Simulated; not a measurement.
# Bi2B2Se4, r2SCAN with spin-orbit coupling: a self-consistent calculation at fixed positions

Program: an electronic-structure code (development build), plane waves with its own PAW datasets. The cell is a known structure type with other elements put in, then strained and with its atoms displaced. It was generated, and needn't be a real material.

## Input

Lengths are in Å, energies in eV and positions fractional. Keys for the starting density, mixing and convergence are left out.

```yaml
crystal:
  lattice:
    - [0.150792, 0.03192, 6.260664]
    - [4.018802, -3.772917, 3.204921]
    - [3.991153, 3.89606, -3.015685]
  atoms:
    - { symbol: Bi, position: [0.258355, 0.998382, 0.021373] }
    - { symbol: Bi, position: [0.707403, 0.994944, 0.979381] }
    - { symbol: B, position: [0.739364, 0.492553, 0.479514] }
    - { symbol: B, position: [0.222998, 0.518936, 0.492991] }
    - { symbol: Se, position: [0.658082, 0.514853, 0.81287] }
    - { symbol: Se, position: [0.161669, 0.204778, 0.505894] }
    - { symbol: Se, position: [0.338873, 0.515865, 0.194492] }
    - { symbol: Se, position: [0.821714, 0.813853, 0.506025] }
kpoints:
  mp_grid: { grid: [4, 4, 3], shift: [0.0, 0.5, 0.0] }
magnetization:
  noncollinear: true
  spin_orbit: true
scf:
  occupations: { method: gaussian, width: 0.0988 }
hamiltonian:
  pseudopotentials: { kind: paw_fr }
  xc: r2scan
basis:
  ecutwfc: 500
```

## Result

- Free energy: -46964.7250 eV per cell, -5870.5906 eV per atom (its zero depends on the PAW datasets)
- Energy extrapolated to zero smearing: -46964.7185 eV per cell
- Valence electrons: 100
- k-points at the start of the run: 24
- Spin: spinor wavefunctions, with every site's spin moment under 0.01 μB

Electrons near each atom are the smooth valence density's integral over a sphere (radii in Å: Bi 1.40, B 1.15, Se 1.40). The spheres may overlap, only waves up to 11 Å⁻¹ are summed, and the values aren't ionic charges.

| Atom | Electrons |
|---|---|
| Bi 1 | 12.78 |
| Bi 2 | 12.79 |
| B 3 | 2.36 |
| B 4 | 2.32 |
| Se 5 | 14.87 |
| Se 6 | 14.96 |
| Se 7 | 14.94 |
| Se 8 | 14.95 |

Long-wave Fourier components of the smooth valence density, as its integral over the cell times exp(-iG·r), in electrons:

| h k l | d, Å | Re | Im |
|---|---|---|---|
| 0 0 1 | 5.635 | 1.53 | 0.39 |
| 0 1 0 | 5.463 | 0.95 | 2.82 |
| 1 1 0 | 5.045 | -7.17 | -1.67 |
| 1 0 0 | 4.877 | -4.93 | 0.19 |
| 1 1 -1 | 4.833 | 1.25 | 1.44 |
| 1 0 -1 | 4.818 | 1.97 | -0.73 |
| 0 1 1 | 4.000 | 6.10 | 2.37 |
| 0 1 -1 | 3.849 | 5.60 | 0.91 |
| 1 1 1 | 3.182 | 31.7 | -3.73 |
| 2 1 -1 | 3.128 | 26.0 | -3.50 |
| 1 2 0 | 3.108 | -35.7 | 3.11 |
| 1 0 1 | 3.101 | -37.1 | -0.36 |
| 1 0 -2 | 3.056 | 33.7 | 2.71 |
| 1 1 -2 | 3.024 | -34.2 | 0.06 |

This state isn't known to be the ground state.
